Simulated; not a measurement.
# P2Ag2K4, BLYP: a self-consistent calculation at fixed positions

Program: an electronic-structure code (development build), plane waves with its own PAW datasets. The cell matches entry 8103396 of the Crystallography Open Database, at 1.009 times its volume per atom.

## Input

Lengths are in Å, energies in eV and positions fractional. Keys for the starting density, mixing and convergence are left out.

```yaml
crystal:
  lattice:
    - [4.920519, 3.857992, 0.0]
    - [4.920519, -3.857992, 0.0]
    - [0.0, 0.0, -5.981041]
  atoms:
    - { symbol: P, position: [0.24794, 0.75206, 0.75] }
    - { symbol: P, position: [0.75206, 0.24794, 0.25] }
    - { symbol: Ag, position: [0.5, 0.5, 0.0] }
    - { symbol: Ag, position: [0.5, 0.5, 0.5] }
    - { symbol: K, position: [0.69043, 0.96835, 0.75] }
    - { symbol: K, position: [0.30957, 0.03165, 0.25] }
    - { symbol: K, position: [0.96835, 0.69043, 0.25] }
    - { symbol: K, position: [0.03165, 0.30957, 0.75] }
kpoints:
  mp_grid: { grid: [3, 3, 3], shift: [0.0, 0.0, 0.0] }
magnetization:
  spin_polarized: false
scf:
  occupations: { method: fermi_dirac }
  lower_state_search: "off"
hamiltonian:
  pseudopotentials: { kind: paw }
  xc: blyp
basis:
  ecutwfc: 420
```

## Result

- Free energy: -22908.4832 eV per cell, -2863.5604 eV per atom (its zero depends on the PAW datasets)
- Energy extrapolated to zero smearing: -22908.4829 eV per cell
- Valence electrons: 84
- k-points at the start of the run: 8
- Spin: not polarised

Electrons near each atom are the smooth valence density's integral over a sphere (radii in Å: P 1.39, Ag 1.40, K 1.40). The spheres may overlap, only waves up to 11 Å⁻¹ are summed, and the values aren't ionic charges.

| Atom | Electrons |
|---|---|
| P 1 | 4.47 |
| P 2 | 4.47 |
| Ag 3 | 18.16 |
| Ag 4 | 18.16 |
| K 5 | 7.85 |
| K 6 | 7.85 |
| K 7 | 7.85 |
| K 8 | 7.85 |

Long-wave Fourier components of the smooth valence density, as its integral over the cell times exp(-iG·r), in electrons:

| h k l | d, Å | Re | Im |
|---|---|---|---|
| 0 1 0 | 6.072 | -24.8 | 0.00 |
| 1 0 0 | 6.072 | -24.8 | 0.00 |
| 1 1 0 | 4.920 | 24.7 | 0.00 |
| 0 1 1 | 4.261 | 2.95 | 0.00 |
| 0 1 -1 | 4.261 | -2.95 | 0.00 |
| 1 0 1 | 4.261 | -2.95 | 0.00 |
| 1 0 -1 | 4.261 | 2.95 | 0.00 |
| 1 -1 0 | 3.858 | 19.2 | 0.00 |
| 1 -1 1 | 3.242 | -21.0 | 0.00 |
| 1 -1 -1 | 3.242 | 21.0 | 0.00 |
| 0 2 0 | 3.036 | 23.7 | 0.00 |
| 2 0 0 | 3.036 | 23.7 | 0.00 |
| 1 2 0 | 3.019 | -38.2 | 0.00 |
| 2 1 0 | 3.019 | -38.2 | 0.00 |

This state isn't known to be the ground state.
